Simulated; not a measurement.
# CsF, r2SCAN: a self-consistent calculation at fixed positions

Program: an electronic-structure code (development build), plane waves with its own PAW datasets. The cell is a known structure type with other elements put in, then strained and with its atoms displaced. It was generated, and needn't be a real material.

## Input

Lengths are in Å, energies in eV and positions fractional. Keys for the starting density, mixing and convergence are left out.

```yaml
crystal:
  lattice:
    - [0.0232, 2.94817, 2.909461]
    - [2.993974, -0.003569, 2.936231]
    - [3.010775, 2.99174, -0.020371]
  atoms:
    - { symbol: Cs, position: [0.947308, 0.038677, 0.001512] }
    - { symbol: F, position: [0.567624, 0.498258, 0.515039] }
kpoints:
  mp_grid: { grid: [5, 5, 5], shift: [0.0, 0.5, 0.5] }
magnetization:
  spin_polarized: false
scf:
  occupations: { method: fermi_dirac }
  lower_state_search: "off"
hamiltonian:
  pseudopotentials: { kind: paw }
  xc: r2scan
basis:
  ecutwfc: 500
```

## Result

- Free energy: -6498.3340 eV per cell, -3249.1670 eV per atom (its zero depends on the PAW datasets)
- Energy extrapolated to zero smearing: -6498.3340 eV per cell
- Valence electrons: 16
- k-points at the start of the run: 63
- Spin: not polarised

Electrons near each atom are the smooth valence density's integral over a sphere (radii in Å: Cs 1.40, F 0.96). The spheres may overlap, only waves up to 11 Å⁻¹ are summed, and the values aren't ionic charges.

| Atom | Electrons |
|---|---|
| Cs 1 | 6.72 |
| F 2 | 6.72 |

Long-wave Fourier components of the smooth valence density, as the integral over the cell of the density times exp(-iG·r), in electrons:

| h k l | d, Å | Re | Im |
|---|---|---|---|
| 0 0 1 | 3.454 | -2.12 | 0.52 |
| 0 1 0 | 3.429 | -2.28 | -0.97 |
| 1 1 1 | 3.423 | -1.43 | 3.18 |
| 1 0 0 | 3.388 | -1.87 | 3.64 |
| 0 1 1 | 2.991 | 8.50 | -1.22 |
| 1 0 1 | 2.971 | 7.67 | -1.85 |
| 1 1 0 | 2.933 | 7.95 | -1.98 |
| 1 1 2 | 2.122 | 4.40 | -2.36 |
| 0 1 -1 | 2.104 | 5.03 | 0.25 |
| 1 2 1 | 2.096 | 4.51 | -2.14 |
| 1 -1 0 | 2.094 | 4.50 | -1.33 |
| 1 0 -1 | 2.091 | 4.73 | -1.09 |
| 2 1 1 | 2.071 | 3.17 | -3.04 |
| 0 1 2 | 1.807 | -3.30 | 0.57 |

This state isn't known to be the ground state.
